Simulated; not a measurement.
# Li4Te2MgN2Be2, a composed functional: a self-consistent calculation at fixed positions

Program: an electronic-structure code (development build), plane waves with its own PAW datasets. The cell is a stack of two films. It was generated, and needn't be a real material.

## Input

Lengths are in Å, energies in eV and positions fractional. Keys for the starting density, mixing and convergence are left out.

```yaml
crystal:
  lattice:
    - [3.822319, 0.013968, 0.000409]
    - [1.923254, 3.279503, -0.013895]
    - [0.001614, -0.064213, 14.886591]
  atoms:
    - { symbol: Li, position: [0.494453, 0.397969, 0.280939] }
    - { symbol: Li, position: [0.81178, 0.736747, 0.653019] }
    - { symbol: Li, position: [0.824514, 0.734568, 0.092423] }
    - { symbol: Li, position: [0.153094, 0.069619, 0.461208] }
    - { symbol: Te, position: [0.141637, 0.075515, 0.187635] }
    - { symbol: Te, position: [0.490905, 0.388443, 0.560881] }
    - { symbol: Mg, position: [0.05845, 0.499384, 0.881268] }
    - { symbol: "N", position: [0.373491, 0.838261, 0.940368] }
    - { symbol: "N", position: [0.720218, 0.164966, 0.82547] }
    - { symbol: Be, position: [0.37984, 0.846971, 0.801376] }
    - { symbol: Be, position: [0.720262, 0.183791, 0.960618] }
kpoints:
  mp_grid: { grid: [6, 6, 2], shift: [0.0, 0.0, 0.5] }
magnetization:
  spin_polarized: false
scf:
  occupations: { method: fermi_dirac }
  lower_state_search: "off"
hamiltonian:
  pseudopotentials: { kind: paw }
  xc: { exchange: { rpw86: 0.89, b88: 0.11 }, correlation: lyp }
basis:
  ecutwfc: 420
```

## Result

- Free energy: -17773.6848 eV per cell, -1615.7895 eV per atom (its zero depends on the PAW datasets)
- Energy extrapolated to zero smearing: -17773.6464 eV per cell
- Valence electrons: 68
- k-points at the start of the run: 36
- Spin: not polarised

Electrons near each atom are the smooth valence density's integral over a sphere (radii in Å: Li 1.40, Te 1.40, Mg 1.40, N 1.02, Be 1.31). The spheres may overlap, only waves up to 11 Å⁻¹ are summed, and the values aren't ionic charges.

| Atom | Electrons |
|---|---|
| Li 1 | 2.81 |
| Li 2 | 2.85 |
| Li 3 | 2.85 |
| Li 4 | 2.72 |
| Te 5 | 14.33 |
| Te 6 | 14.32 |
| Mg 7 | 9.25 |
| N 8 | 4.69 |
| N 9 | 4.69 |
| Be 10 | 1.63 |
| Be 11 | 1.71 |

Long-wave Fourier components of the smooth valence density, as its integral over the cell times exp(-iG·r), in electrons:

| h k l | d, Å | Re | Im |
|---|---|---|---|
| 0 0 1 | 14.886 | 5.33 | 3.73 |
| 0 0 2 | 7.443 | 1.79 | -5.18 |
| 0 0 3 | 4.962 | -24.0 | 25.9 |
| 0 0 4 | 3.721 | -7.73 | 1.41 |
| 1 1 0 | 3.311 | 5.22 | -1.20 |
| 1 0 0 | 3.290 | -0.02 | -8.07 |
| 0 1 0 | 3.272 | -1.72 | -9.48 |
| 1 1 -1 | 3.235 | 3.80 | -5.73 |
| 1 1 1 | 3.229 | -22.7 | -11.4 |
| 1 0 1 | 3.216 | 5.10 | -8.08 |
| 1 0 -1 | 3.209 | 21.5 | 2.41 |
| 0 1 -1 | 3.202 | 8.96 | 19.1 |
| 0 1 1 | 3.190 | 4.50 | -5.32 |
| 1 1 -2 | 3.030 | 3.70 | 11.5 |

This state isn't known to be the ground state.
